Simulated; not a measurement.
# TbAl2Ge2, a composed functional: a self-consistent calculation at fixed positions

Program: an electronic-structure code (development build), plane waves with its own PAW datasets. The cell matches entry 1537022 of the Crystallography Open Database, at 1.038 times its volume per atom.

## Input

Lengths are in Å, energies in eV and positions fractional. Keys for the starting density, mixing and convergence are left out.

```yaml
crystal:
  lattice:
    - [4.291403, 0.0, 0.0]
    - [-2.145701, 3.716468, 0.0]
    - [0.0, 0.0, 6.744935]
  atoms:
    - { symbol: Tb, position: [0.0, 0.0, 0.0] }
    - { symbol: Al, position: [0.3333, 0.6667, 0.6438] }
    - { symbol: Al, position: [0.6667, 0.3333, 0.3562] }
    - { symbol: Ge, position: [0.3333, 0.6667, 0.2585] }
    - { symbol: Ge, position: [0.6667, 0.3333, 0.7415] }
kpoints:
  mp_grid: { grid: [5, 5, 3], shift: [0.0, 0.0, 0.5] }
magnetization:
  spin_polarized: false
scf:
  occupations: { method: fermi_dirac, width: 0.0259 }
  lower_state_search: "off"
hamiltonian:
  pseudopotentials: { kind: paw }
  xc:
    exchange: { pbe: { weight: 1.0, kappa: 0.806, mu: 0.232 } }
    correlation: pbe
basis:
  ecutwfc: 420
```

## Result

- Free energy: -19635.9930 eV per cell, -3927.1986 eV per atom (its zero depends on the PAW datasets)
- Energy extrapolated to zero smearing: -19635.9687 eV per cell
- Valence electrons: 53
- k-points at the start of the run: 24
- Spin: not polarised

Electrons near each atom are the smooth valence density's integral over a sphere (radii in Å: Tb 1.40, Al 1.40, Ge 1.40). The spheres may overlap, only waves up to 11 Å⁻¹ are summed, and the values aren't ionic charges.

| Atom | Electrons |
|---|---|
| Tb 1 | 16.87 |
| Al 2 | 2.13 |
| Al 3 | 2.13 |
| Ge 4 | 13.17 |
| Ge 5 | 13.17 |

Long-wave Fourier components of the smooth valence density, as its integral over the cell times exp(-iG·r), in electrons:

| h k l | d, Å | Re | Im |
|---|---|---|---|
| 0 0 1 | 6.745 | 12.8 | 0.00 |
| 0 1 0 | 3.716 | 1.56 | 0.00 |
| 1 0 0 | 3.716 | 1.56 | 0.00 |
| 1 -1 0 | 3.716 | 1.55 | 0.00 |
| 0 0 2 | 3.373 | -8.31 | 0.00 |
| 0 1 1 | 3.255 | 30.0 | 0.00 |
| 0 1 -1 | 3.255 | -3.42 | 0.00 |
| 1 0 1 | 3.255 | -3.42 | 0.00 |
| 1 0 -1 | 3.255 | 30.0 | 0.00 |
| 1 -1 1 | 3.255 | 30.0 | 0.00 |
| 1 -1 -1 | 3.255 | -3.42 | 0.00 |
| 0 1 2 | 2.498 | 17.2 | 0.00 |
| 0 1 -2 | 2.498 | 20.0 | 0.00 |
| 1 0 2 | 2.498 | 20.0 | 0.00 |

A later search on this cell and these settings reached a state 5.2 meV per atom lower, so the state above isn't the ground state.
